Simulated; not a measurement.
# Mo4Bi7Pb, r2SCAN: a self-consistent calculation at fixed positions

Program: an electronic-structure code (development build), plane waves with its own PAW datasets. The cell is a crystal's, with a point defect. It was generated, and needn't be a real material.

## Input

Lengths are in Å, energies in eV and positions fractional. Keys for the starting density, mixing and convergence are left out.

```yaml
crystal:
  lattice:
    - [0.053089, 6.400549, 5.450765]
    - [3.265173, -3.244613, 2.808245]
    - [3.182111, 3.229626, -2.728665]
  atoms:
    - { symbol: Mo, position: [0.123633, 0.134781, 0.883453] }
    - { symbol: Mo, position: [0.618746, 0.620963, 0.366712] }
    - { symbol: Mo, position: [0.376002, 0.362902, 0.624765] }
    - { symbol: Mo, position: [0.877289, 0.880491, 0.089313] }
    - { symbol: Bi, position: [0.324028, 0.825694, 0.474796] }
    - { symbol: Pb, position: [0.822203, 0.315728, 0.971731] }
    - { symbol: Bi, position: [0.069535, 0.250836, 0.422579] }
    - { symbol: Bi, position: [0.577688, 0.790979, 0.926974] }
    - { symbol: Bi, position: [0.199425, 0.667706, 0.014097] }
    - { symbol: Bi, position: [0.682257, 0.167009, 0.542445] }
    - { symbol: Bi, position: [0.421853, 0.236991, 0.073057] }
    - { symbol: Bi, position: [0.932494, 0.760068, 0.581204] }
kpoints:
  mp_grid: { grid: [2, 4, 4], shift: [0.5, 0.0, 0.0] }
magnetization:
  spin_polarized: false
scf:
  occupations: { method: fermi_dirac, width: 0.064 }
  lower_state_search: "off"
hamiltonian:
  pseudopotentials: { kind: paw }
  xc: r2scan
basis:
  ecutwfc: 500
```

## Result

- Free energy: -118656.7323 eV per cell, -9888.0610 eV per atom (its zero depends on the PAW datasets)
- Energy extrapolated to zero smearing: -118656.6770 eV per cell
- Valence electrons: 175
- k-points at the start of the run: 16
- Spin: not polarised

Electrons near each atom are the smooth valence density's integral over a sphere (radii in Å: Mo 1.40, Bi 1.40, Pb 1.40). The spheres may overlap, only waves up to 11 Å⁻¹ are summed, and the values aren't ionic charges.

| Atom | Electrons |
|---|---|
| Mo 1 | 13.11 |
| Mo 2 | 12.93 |
| Mo 3 | 13.05 |
| Mo 4 | 13.05 |
| Bi 5 | 13.24 |
| Pb 6 | 12.50 |
| Bi 7 | 13.20 |
| Bi 8 | 13.23 |
| Bi 9 | 13.24 |
| Bi 10 | 13.23 |
| Bi 11 | 13.27 |
| Bi 12 | 13.23 |

Long-wave Fourier components of the smooth valence density, as its integral over the cell times exp(-iG·r), in electrons:

| h k l | d, Å | Re | Im |
|---|---|---|---|
| 1 0 0 | 8.302 | -1.37 | -1.78 |
| 0 1 0 | 5.171 | 5.80 | -1.57 |
| 0 0 1 | 5.063 | 2.45 | 3.50 |
| 1 -1 0 | 4.565 | 16.2 | 4.68 |
| 1 0 1 | 4.545 | 8.80 | 1.93 |
| 1 1 0 | 4.232 | 4.64 | 1.74 |
| 0 1 -1 | 4.206 | -1.82 | -2.29 |
| 2 0 0 | 4.151 | -0.89 | 1.95 |
| 1 0 -1 | 4.130 | 1.01 | -1.55 |
| 1 -1 1 | 4.015 | 0.76 | 1.61 |
| 1 1 -1 | 3.534 | 2.83 | 2.44 |
| 2 0 1 | 3.393 | -3.66 | 0.21 |
| 2 -1 0 | 3.379 | 2.30 | 0.88 |
| 0 1 1 | 3.223 | 9.57 | 2.79 |

This state isn't known to be the ground state.
